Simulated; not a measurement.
# Ba2O6NH3, PBE: a self-consistent calculation at fixed positions

Program: an electronic-structure code (development build), plane waves with its own PAW datasets. The cell is strained, with displaced atoms. It was generated, and needn't be a real material.

## Input

Lengths are in Å, energies in eV and positions fractional. Keys for the starting density, mixing and convergence are left out.

```yaml
crystal:
  lattice:
    - [3.357892, 6.037969, 0.055592]
    - [-3.370708, 6.045368, 0.134623]
    - [-0.043513, 0.060465, 3.802338]
  atoms:
    - { symbol: Ba, position: [0.338558, 0.332105, 0.993448] }
    - { symbol: Ba, position: [0.666552, 0.677225, 0.002321] }
    - { symbol: O, position: [0.183551, 0.003963, 0.995424] }
    - { symbol: O, position: [0.998893, 0.813806, 0.994841] }
    - { symbol: O, position: [0.807524, 0.198637, 0.008038] }
    - { symbol: "N", position: [0.993086, 0.006918, 0.008919] }
    - { symbol: O, position: [0.434165, 0.560451, 0.524623] }
    - { symbol: O, position: [0.554146, 0.99159, 0.488461] }
    - { symbol: O, position: [0.998719, 0.452037, 0.495475] }
    - { symbol: H, position: [0.319718, 0.685134, 0.494314] }
    - { symbol: H, position: [0.694959, 0.997781, 0.507042] }
    - { symbol: H, position: [0.994171, 0.317101, 0.512891] }
kpoints:
  mp_grid: { grid: [3, 3, 5], shift: [0.5, 0.5, 0.5] }
magnetization:
  spin_polarized: false
scf:
  occupations: { method: fermi_dirac }
  lower_state_search: "off"
hamiltonian:
  pseudopotentials: { kind: paw }
  xc: pbe
basis:
  ecutwfc: 420
```

## Result

- Free energy: -15737.8581 eV per cell, -1311.4882 eV per atom (its zero depends on the PAW datasets)
- Energy extrapolated to zero smearing: -15737.8581 eV per cell
- Valence electrons: 64
- k-points at the start of the run: 23
- Spin: not polarised

Electrons near each atom are the smooth valence density's integral over a sphere (radii in Å: Ba 1.40, O 0.95, N 1.02, H 0.66). The spheres may overlap, only waves up to 11 Å⁻¹ are summed, and the values aren't ionic charges.

| Atom | Electrons |
|---|---|
| Ba 1 | 7.39 |
| Ba 2 | 7.40 |
| O 3 | 5.86 |
| O 4 | 5.83 |
| O 5 | 5.93 |
| N 6 | 6.28 |
| O 7 | 5.98 |
| O 8 | 5.80 |
| O 9 | 5.84 |
| H 10 | 1.58 |
| H 11 | 0.99 |
| H 12 | 1.11 |

Long-wave Fourier components of the smooth valence density, as its integral over the cell times exp(-iG·r), in electrons:

| h k l | d, Å | Re | Im |
|---|---|---|---|
| 1 1 0 | 6.039 | 1.46 | 0.17 |
| 0 1 0 | 5.881 | 1.91 | 0.50 |
| 1 0 0 | 5.873 | 1.75 | 0.14 |
| 0 0 1 | 3.800 | 10.9 | 0.32 |
| 1 2 0 | 3.457 | 5.29 | 0.88 |
| 2 1 0 | 3.452 | 6.13 | -3.20 |
| 1 -1 0 | 3.364 | 5.21 | 3.11 |
| 1 1 1 | 3.263 | 11.3 | 0.78 |
| 0 1 1 | 3.245 | 11.1 | -1.89 |
| 1 0 -1 | 3.198 | 10.2 | 1.13 |
| 1 0 1 | 3.183 | 12.0 | 0.02 |
| 1 1 -1 | 3.171 | 11.5 | -0.87 |
| 0 1 -1 | 3.141 | 11.8 | 0.12 |
| 2 2 0 | 3.020 | 9.75 | 0.44 |

This state isn't known to be the ground state.
